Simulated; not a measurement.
# RhO, PBE with spin-orbit coupling: a self-consistent calculation at fixed positions

Program: an electronic-structure code (development build), plane waves with its own PAW datasets. The cell is a known structure type with other elements put in, at an estimated volume. It was generated, and needn't be a real material.

## Input

Lengths are in Å, energies in eV and positions fractional. Keys for the starting density, mixing and convergence are left out.

```yaml
crystal:
  lattice:
    - [3.733069, 0.0, 0.0]
    - [0.0, 5.835765, 0.0]
    - [0.0, 0.0, 3.467505]
  atoms:
    - { symbol: Rh, position: [0.0, 0.0, 0.0], spin: 1, spin_axis: [0.14417, 0.71676, 0.68226] }
    - { symbol: O, position: [0.5, 0.0, 0.0] }
kpoints:
  mp_grid: { grid: [5, 3, 5], shift: [0.5, 0.0, 0.0] }
magnetization:
  noncollinear: true
  spin_orbit: true
scf:
  occupations: { method: fermi_dirac, width: 0.0236 }
hamiltonian:
  pseudopotentials: { kind: paw_fr }
  xc: pbe
basis:
  ecutwfc: 420
```

## Result

- Free energy: -6969.0504 eV per cell, -3484.5252 eV per atom (its zero depends on the PAW datasets)
- Energy extrapolated to zero smearing: -6969.0492 eV per cell
- Valence electrons: 23
- k-points at the start of the run: 38
- Spin: spinor wavefunctions
- Total spin moment of the cell: about (0.4, 0.0, 0.0) μB

Electrons near each atom are the smooth valence density's integral over a sphere (radii in Å: Rh 1.40, O 0.95). The spheres may overlap, only waves up to 11 Å⁻¹ are summed, and the values aren't ionic charges. The spin moments are the program's own, under a smooth weight round each atom that overlaps its neighbours', so an atom can show some of a neighbour's spin and they needn't add up to the total.

| Atom | Electrons | Spin moment (x, y, z), μB |
|---|---|---|
| Rh 1 | 16.31 | 0.26, 0.00, 0.00 |
| O 2 | 5.62 | 0.10, 0.00, 0.00 |

Long-wave Fourier components of the smooth valence density, as its integral over the cell times exp(-iG·r), in electrons:

| h k l | d, Å | Re | Im |
|---|---|---|---|
| 0 1 0 | 5.836 | 20.3 | 0.00 |
| 1 0 0 | 3.733 | 7.45 | 0.00 |
| 0 0 1 | 3.467 | 16.4 | 0.00 |
| 1 1 0 | 3.145 | 6.56 | 0.00 |
| 1 -1 0 | 3.145 | 6.56 | 0.00 |
| 0 1 1 | 2.981 | 14.8 | 0.00 |
| 0 1 -1 | 2.981 | 14.8 | 0.00 |
| 0 2 0 | 2.918 | 14.6 | 0.00 |
| 1 0 1 | 2.541 | 5.30 | 0.00 |
| 1 0 -1 | 2.541 | 5.30 | 0.00 |
| 1 1 1 | 2.329 | 4.75 | 0.00 |
| 1 1 -1 | 2.329 | 4.75 | 0.00 |
| 1 -1 1 | 2.329 | 4.75 | 0.00 |
| 1 -1 -1 | 2.329 | 4.75 | 0.00 |

This state isn't known to be the ground state.
